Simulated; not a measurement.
# AgO6Ba2Re, LDA: a self-consistent calculation at fixed positions

Program: an electronic-structure code (development build), plane waves with its own PAW datasets. The cell is a known structure type with other elements put in, at an estimated volume. It was generated, and needn't be a real material.

## Input

Lengths are in Å, energies in eV and positions fractional. Keys for the starting density, mixing and convergence are left out.

```yaml
crystal:
  lattice:
    - [0.0, 4.16970884, 4.16970884]
    - [4.16970884, 0.0, 4.16970884]
    - [4.16970884, 4.16970884, 0.0]
  atoms:
    - { symbol: Ag, position: [0.5, 0.5, 0.5] }
    - { symbol: O, position: [0.75, 0.25, 0.25] }
    - { symbol: O, position: [0.25, 0.75, 0.25] }
    - { symbol: O, position: [0.25, 0.75, 0.75] }
    - { symbol: O, position: [0.75, 0.25, 0.75] }
    - { symbol: O, position: [0.25, 0.25, 0.75] }
    - { symbol: O, position: [0.75, 0.75, 0.25] }
    - { symbol: Ba, position: [0.25, 0.25, 0.25] }
    - { symbol: Ba, position: [0.75, 0.75, 0.75] }
    - { symbol: Re, position: [0.0, 0.0, 0.0] }
kpoints:
  mp_grid: { grid: [4, 4, 4], shift: [0.0, 0.0, 0.0] }
magnetization:
  spin_polarized: false
scf:
  occupations: { method: cold, width: 0.1746 }
  lower_state_search: "off"
hamiltonian:
  pseudopotentials: { kind: paw }
  xc: lda
basis:
  ecutwfc: 420
```

## Result

- Free energy: -32958.2363 eV per cell, -3295.8236 eV per atom (its zero depends on the PAW datasets)
- Energy extrapolated to zero smearing: -32958.2303 eV per cell
- Valence electrons: 90
- k-points at the start of the run: 8
- Spin: not polarised

Electrons near each atom are the smooth valence density's integral over a sphere (radii in Å: Ag 1.40, O 0.95, Ba 1.40, Re 1.40). The spheres may overlap, only waves up to 11 Å⁻¹ are summed, and the values aren't ionic charges.

| Atom | Electrons |
|---|---|
| Ag 1 | 18.58 |
| O 2 | 5.58 |
| O 3 | 5.58 |
| O 4 | 5.58 |
| O 5 | 5.58 |
| O 6 | 5.58 |
| O 7 | 5.58 |
| Ba 8 | 7.35 |
| Ba 9 | 7.35 |
| Re 10 | 13.58 |

Long-wave Fourier components of the smooth valence density, as its integral over the cell times exp(-iG·r), in electrons:

| h k l | d, Å | Re | Im |
|---|---|---|---|
| 0 0 1 | 4.815 | -4.55 | 0.00 |
| 0 1 0 | 4.815 | -4.55 | 0.00 |
| 1 0 0 | 4.815 | -4.55 | 0.00 |
| 1 1 1 | 4.815 | -4.55 | 0.00 |
| 0 1 1 | 4.170 | 25.0 | 0.00 |
| 1 0 1 | 4.170 | 25.0 | 0.00 |
| 1 1 0 | 4.170 | 25.0 | 0.00 |
| 0 1 -1 | 2.948 | 18.0 | 0.00 |
| 1 0 -1 | 2.948 | 18.0 | 0.00 |
| 1 1 2 | 2.948 | 18.0 | 0.00 |
| 1 2 1 | 2.948 | 18.0 | 0.00 |
| 1 -1 0 | 2.948 | 18.0 | 0.00 |
| 2 1 1 | 2.948 | 18.0 | 0.00 |
| 1 1 -1 | 2.514 | -4.41 | 0.00 |

This state isn't known to be the ground state.
